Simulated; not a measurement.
# Ta2O9SrBa3, PBE: a self-consistent calculation at fixed positions

Program: an electronic-structure code (development build), plane waves with its own PAW datasets. The cell is a slab in vacuum. It was generated, and needn't be a real material.

## Input

Lengths are in Å, energies in eV and positions fractional. Keys for the starting density, mixing and convergence are left out.

```yaml
crystal:
  lattice:
    - [5.920998, 0.0, 0.0]
    - [2.9609, 5.163489, 0.0]
    - [0.0, 0.0, 15.129441]
  atoms:
    - { symbol: Ta, position: [0.332299, 0.334286, 0.209569] }
    - { symbol: Ta, position: [0.67182, 0.669496, 0.03678] }
    - { symbol: O, position: [0.171676, 0.665246, 0.289043] }
    - { symbol: O, position: [0.179062, 0.160504, 0.284678] }
    - { symbol: O, position: [0.654595, 0.153184, 0.288333] }
    - { symbol: O, position: [0.848178, 0.316515, 0.452619] }
    - { symbol: O, position: [0.34683, 0.821094, 0.445459] }
    - { symbol: O, position: [0.836753, 0.836998, 0.451738] }
    - { symbol: Sr, position: [0.00192, 0.007578, 0.371137] }
    - { symbol: Ba, position: [0.001391, 0.997702, 0.120774] }
    - { symbol: O, position: [0.506729, 0.509818, 0.121281] }
    - { symbol: O, position: [0.999372, 0.504194, 0.120429] }
    - { symbol: O, position: [0.513176, 0.970998, 0.121091] }
    - { symbol: Ba, position: [0.330171, 0.32831, 0.45337] }
    - { symbol: Ba, position: [0.666656, 0.669212, 0.287444] }
kpoints:
  mp_grid: { grid: [4, 4, 1], shift: [0.0, 0.5, 0.0] }
magnetization:
  spin_polarized: false
scf:
  occupations: { method: gaussian, width: 0.2168 }
  lower_state_search: "off"
hamiltonian:
  pseudopotentials: { kind: paw }
  xc: pbe
basis:
  ecutwfc: 420
```

## Result

- Free energy: -46365.8961 eV per cell, -3091.0597 eV per atom (its zero depends on the PAW datasets)
- Energy extrapolated to zero smearing: -46365.6558 eV per cell
- Valence electrons: 120
- k-points at the start of the run: 8
- Spin: not polarised

Electrons near each atom are the smooth valence density's integral over a sphere (radii in Å: Ta 1.40, O 0.95, Sr 1.40, Ba 1.40). The spheres may overlap, only waves up to 11 Å⁻¹ are summed, and the values aren't ionic charges.

| Atom | Electrons |
|---|---|
| Ta 1 | 11.21 |
| Ta 2 | 11.02 |
| O 3 | 5.63 |
| O 4 | 5.67 |
| O 5 | 5.65 |
| O 6 | 5.46 |
| O 7 | 5.44 |
| O 8 | 5.42 |
| Sr 9 | 9.00 |
| Ba 10 | 7.33 |
| O 11 | 5.61 |
| O 12 | 5.62 |
| O 13 | 5.63 |
| Ba 14 | 7.31 |
| Ba 15 | 7.36 |

Long-wave Fourier components of the smooth valence density, as its integral over the cell times exp(-iG·r), in electrons:

| h k l | d, Å | Re | Im |
|---|---|---|---|
| 0 0 1 | 15.129 | -4.14 | -75.6 |
| 0 0 2 | 7.565 | -0.76 | -0.87 |
| 0 1 0 | 5.163 | -1.29 | 1.76 |
| 1 1 0 | 5.137 | -3.80 | -0.86 |
| 1 0 0 | 5.136 | -2.67 | 0.22 |
| 0 0 3 | 5.043 | -7.75 | -22.3 |
| 0 1 1 | 4.887 | -14.4 | 7.55 |
| 0 1 -1 | 4.887 | -6.05 | 8.20 |
| 1 1 1 | 4.864 | -5.14 | -5.27 |
| 1 1 -1 | 4.864 | -14.9 | -8.04 |
| 1 0 1 | 4.864 | -15.5 | 8.29 |
| 1 0 -1 | 4.864 | -3.68 | 5.83 |
| 0 1 2 | 4.265 | 0.34 | 23.3 |
| 0 1 -2 | 4.265 | -1.71 | 1.57 |

This state isn't known to be the ground state.
